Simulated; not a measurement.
# Se2V2O7, PBE: a self-consistent calculation at fixed positions

Program: an electronic-structure code (development build), plane waves with its own PAW datasets. The cell is a known structure type with other elements put in, then strained and with its atoms displaced. It was generated, and needn't be a real material.

## Input

Lengths are in Å, energies in eV and positions fractional. Keys for the starting density, mixing and convergence are left out.

```yaml
crystal:
  lattice:
    - [3.518398, 4.508749, -0.008586]
    - [3.610036, -4.579344, 0.050819]
    - [1.087947, 0.020704, -4.647838]
  atoms:
    - { symbol: Se, position: [0.789556, 0.785776, 0.38255] }
    - { symbol: Se, position: [0.2383, 0.231174, 0.595735] }
    - { symbol: V, position: [0.713811, 0.303034, 0.995306] }
    - { symbol: V, position: [0.323364, 0.674449, 0.971133] }
    - { symbol: O, position: [0.598016, 0.595105, 0.705148] }
    - { symbol: O, position: [0.398893, 0.398955, 0.309883] }
    - { symbol: O, position: [0.013028, 0.020481, 0.510948] }
    - { symbol: O, position: [0.620941, 0.943452, 0.208412] }
    - { symbol: O, position: [0.07865, 0.398035, 0.782599] }
    - { symbol: O, position: [0.384428, 0.103322, 0.77223] }
    - { symbol: O, position: [0.935911, 0.636561, 0.218772] }
kpoints:
  mp_grid: { grid: [4, 3, 4], shift: [0.5, 0.0, 0.5] }
magnetization:
  spin_polarized: false
scf:
  occupations: { method: fermi_dirac }
  lower_state_search: "off"
hamiltonian:
  pseudopotentials: { kind: paw }
  xc: pbe
basis:
  ecutwfc: 420
```

## Result

- Free energy: -20720.9399 eV per cell, -1883.7218 eV per atom (its zero depends on the PAW datasets)
- Energy extrapolated to zero smearing: -20720.6651 eV per cell
- Valence electrons: 100
- k-points at the start of the run: 24
- Spin: not polarised

Electrons near each atom are the smooth valence density's integral over a sphere (radii in Å: Se 1.40, V 1.40, O 0.95). The spheres may overlap, only waves up to 11 Å⁻¹ are summed, and the values aren't ionic charges.

| Atom | Electrons |
|---|---|
| Se 1 | 17.43 |
| Se 2 | 18.71 |
| V 3 | 11.78 |
| V 4 | 11.80 |
| O 5 | 5.69 |
| O 6 | 5.89 |
| O 7 | 5.85 |
| O 8 | 5.74 |
| O 9 | 5.75 |
| O 10 | 5.98 |
| O 11 | 5.93 |

Long-wave Fourier components of the smooth valence density, as its integral over the cell times exp(-iG·r), in electrons:

| h k l | d, Å | Re | Im |
|---|---|---|---|
| 0 1 0 | 5.581 | -5.98 | -2.24 |
| 1 0 0 | 5.461 | -4.63 | -0.27 |
| 0 0 1 | 4.654 | -4.30 | 1.47 |
| 1 -1 0 | 4.543 | 19.7 | 1.48 |
| 0 1 1 | 3.918 | 6.67 | -1.57 |
| 1 0 1 | 3.912 | 9.97 | 0.56 |
| 1 1 0 | 3.475 | -13.9 | 4.28 |
| 0 1 -1 | 3.308 | -29.7 | 4.38 |
| 1 -1 1 | 3.272 | -39.8 | 1.83 |
| 1 0 -1 | 3.260 | -30.1 | 5.22 |
| 1 -1 -1 | 3.230 | -37.8 | 4.45 |
| 1 1 1 | 3.139 | 41.5 | 0.49 |
| 1 -2 0 | 2.800 | 13.3 | -2.91 |
| 0 2 0 | 2.790 | -17.8 | -1.96 |

This state isn't known to be the ground state.
